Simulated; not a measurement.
# KScO2, a composed functional: a self-consistent calculation at fixed positions

Program: an electronic-structure code (development build), plane waves with its own PAW datasets. The cell is a known structure type with other elements put in, at an estimated volume. It was generated, and needn't be a real material.

## Input

Lengths are in Å, energies in eV and positions fractional. Keys for the starting density, mixing and convergence are left out.

```yaml
crystal:
  lattice:
    - [3.445446, 0.0, 0.0]
    - [-1.722723, 2.983848, 0.0]
    - [0.0, -1.989228, 5.902019]
  atoms:
    - { symbol: K, position: [0.5, 0.0, 0.5] }
    - { symbol: Sc, position: [0.0, 0.0, 0.0] }
    - { symbol: O, position: [0.262, 0.524, 0.786] }
    - { symbol: O, position: [0.738, 0.476, 0.214] }
kpoints:
  mp_grid: { grid: [4, 4, 2], shift: [0, 0, 0] }
magnetization:
  spin_polarized: false
scf:
  occupations: { method: fermi_dirac }
hamiltonian:
  pseudopotentials: { kind: paw }
  xc:
    exchange: pbe
    correlation: pbe
    exx: [{ coeff: 0.177, omega: 0.64 }, { coeff: 0.053 }]
basis:
  ecutwfc: 420
```

## Result

The hybrid ran on the mesh above. Its free energy and density were then corrected to a 6×6×3 mesh, by adding the change that a PBE run showed between the two meshes.

- Free energy: -4813.8963 eV per cell, -1203.4741 eV per atom (its zero depends on the PAW datasets)
- Valence electrons: 32
- k-points at the start of the run: 14
- Spin: not polarised

Electrons near each atom are the smooth valence density's integral over a sphere (radii in Å: K 1.40, Sc 1.40, O 0.95). The spheres may overlap, only waves up to 11 Å⁻¹ are summed, and the values aren't ionic charges.

| Atom | Electrons |
|---|---|
| K 1 | 7.98 |
| Sc 2 | 9.32 |
| O 3 | 5.62 |
| O 4 | 5.62 |

Long-wave Fourier components of the smooth valence density, as its integral over the cell times exp(-iG·r), in electrons:

| h k l | d, Å | Re | Im |
|---|---|---|---|
| 0 0 1 | 5.902 | 4.14 | 0.00 |
| 0 0 2 | 2.951 | 3.02 | 0.00 |
| 0 1 -1 | 2.942 | 0.39 | 0.00 |
| 1 0 0 | 2.942 | 0.39 | 0.00 |
| 1 -1 0 | 2.942 | 0.39 | 0.00 |
| 0 1 0 | 2.828 | 2.02 | 0.00 |
| 1 0 -1 | 2.828 | 2.02 | 0.00 |
| 1 -1 1 | 2.828 | 2.02 | 0.00 |
| 1 0 1 | 2.474 | 16.8 | 0.00 |
| 1 -1 -1 | 2.474 | 16.8 | 0.00 |
| 0 1 -2 | 2.474 | 16.8 | 0.00 |
| 0 1 1 | 2.282 | -1.53 | 0.00 |
| 1 0 -2 | 2.282 | -1.53 | 0.00 |
| 1 -1 2 | 2.282 | -1.53 | 0.00 |

This state isn't known to be the ground state.
